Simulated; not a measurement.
# GaRbI3, PBE: a self-consistent calculation at fixed positions

Program: an electronic-structure code (development build), plane waves with its own PAW datasets. The cell is a known structure type with other elements put in, at an estimated volume. It was generated, and needn't be a real material.

## Input

Lengths are in Å, energies in eV and positions fractional. Keys for the starting density, mixing and convergence are left out.

```yaml
crystal:
  lattice:
    - [5.974111, 0.0, 0.0]
    - [0.0, 5.974111, 0.0]
    - [0.0, 0.0, 5.974111]
  atoms:
    - { symbol: Ga, position: [0.0, 0.0, 0.0] }
    - { symbol: Rb, position: [0.5, 0.5, 0.5] }
    - { symbol: I, position: [0.5, 0.0, 0.0] }
    - { symbol: I, position: [0.0, 0.5, 0.0] }
    - { symbol: I, position: [0.0, 0.0, 0.5] }
kpoints:
  mp_grid: { grid: [3, 3, 3], shift: [0.0, 0.0, 0.0] }
magnetization:
  spin_polarized: false
scf:
  occupations: { method: fermi_dirac, width: 0.0309 }
  lower_state_search: "off"
hamiltonian:
  pseudopotentials: { kind: paw }
  xc: pbe
basis:
  ecutwfc: 420
```

## Result

- Free energy: -29593.0197 eV per cell, -5918.6039 eV per atom (its zero depends on the PAW datasets)
- Energy extrapolated to zero smearing: -29593.0102 eV per cell
- Valence electrons: 73
- k-points at the start of the run: 4
- Spin: not polarised

Electrons near each atom are the smooth valence density's integral over a sphere (radii in Å: Ga 1.40, Rb 1.40, I 1.40). The spheres may overlap, only waves up to 11 Å⁻¹ are summed, and the values aren't ionic charges.

| Atom | Electrons |
|---|---|
| Ga 1 | 11.59 |
| Rb 2 | 7.37 |
| I 3 | 15.08 |
| I 4 | 15.08 |
| I 5 | 15.08 |

Long-wave Fourier components of the smooth valence density, as its integral over the cell times exp(-iG·r), in electrons:

| h k l | d, Å | Re | Im |
|---|---|---|---|
| 0 0 1 | 5.974 | 19.2 | 0.00 |
| 0 1 0 | 5.974 | 19.2 | 0.00 |
| 1 0 0 | 5.974 | 19.2 | 0.00 |
| 0 1 1 | 4.224 | 3.30 | 0.00 |
| 0 1 -1 | 4.224 | 3.30 | 0.00 |
| 1 0 1 | 4.224 | 3.30 | 0.00 |
| 1 0 -1 | 4.224 | 3.30 | 0.00 |
| 1 1 0 | 4.224 | 3.30 | 0.00 |
| 1 -1 0 | 4.224 | 3.30 | 0.00 |
| 1 1 1 | 3.449 | -29.1 | 0.00 |
| 1 1 -1 | 3.449 | -29.1 | 0.00 |
| 1 -1 1 | 3.449 | -29.1 | 0.00 |
| 1 -1 -1 | 3.449 | -29.1 | 0.00 |
| 0 0 2 | 2.987 | 43.3 | 0.00 |

This state isn't known to be the ground state.
